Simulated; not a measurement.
# S2HgCs2, r2SCAN: a self-consistent calculation at fixed positions

Program: an electronic-structure code (development build), plane waves with its own PAW datasets. The cell is a known structure type with other elements put in, then strained and with its atoms displaced. It was generated, and needn't be a real material.

## Input

Lengths are in Å, energies in eV and positions fractional. Keys for the starting density, mixing and convergence are left out.

```yaml
crystal:
  lattice:
    - [0.059642, 4.528328, 0.030877]
    - [4.471495, 0.059642, -0.000843]
    - [2.266974, 2.242488, -7.469067]
  atoms:
    - { symbol: S, position: [0.154889, 0.116456, 0.725689] }
    - { symbol: S, position: [0.868564, 0.849967, 0.279843] }
    - { symbol: Hg, position: [0.00301, 0.008563, 0.989312] }
    - { symbol: Cs, position: [0.329113, 0.342079, 0.314326] }
    - { symbol: Cs, position: [0.673283, 0.67432, 0.674435] }
kpoints:
  mp_grid: { grid: [4, 4, 3], shift: [0.0, 0.0, 0.0] }
magnetization:
  spin_polarized: false
scf:
  occupations: { method: gaussian, width: 0.0213 }
  lower_state_search: "off"
hamiltonian:
  pseudopotentials: { kind: paw }
  xc: r2scan
basis:
  ecutwfc: 500
```

## Result

- Free energy: -27013.5441 eV per cell, -5402.7088 eV per atom (its zero depends on the PAW datasets)
- Energy extrapolated to zero smearing: -27013.5441 eV per cell
- Valence electrons: 50
- k-points at the start of the run: 26
- Spin: not polarised

Electrons near each atom are the smooth valence density's integral over a sphere (radii in Å: S 1.32, Hg 1.40, Cs 1.40). The spheres may overlap, only waves up to 11 Å⁻¹ are summed, and the values aren't ionic charges.

| Atom | Electrons |
|---|---|
| S 1 | 6.01 |
| S 2 | 5.64 |
| Hg 3 | 19.26 |
| Cs 4 | 6.76 |
| Cs 5 | 6.77 |

Long-wave Fourier components of the smooth valence density, as its integral over the cell times exp(-iG·r), in electrons:

| h k l | d, Å | Re | Im |
|---|---|---|---|
| 0 0 1 | 7.484 | 10.1 | 1.00 |
| 1 0 0 | 4.349 | 16.1 | -0.63 |
| 1 0 1 | 4.317 | 15.1 | 0.07 |
| 0 1 1 | 4.284 | 15.0 | 0.74 |
| 0 1 0 | 4.283 | 16.0 | 0.02 |
| 0 0 2 | 3.742 | 1.59 | 1.82 |
| 1 0 -1 | 3.376 | 15.3 | -1.18 |
| 0 1 2 | 3.330 | 15.0 | 0.84 |
| 1 0 2 | 3.330 | 15.1 | 2.57 |
| 0 1 -1 | 3.328 | 15.3 | -2.90 |
| 1 1 1 | 3.224 | 26.0 | -0.15 |
| 1 -1 0 | 3.139 | 25.1 | -0.29 |
| 1 1 0 | 2.971 | 8.37 | -0.75 |
| 1 1 2 | 2.951 | 9.50 | 0.75 |

This state isn't known to be the ground state.
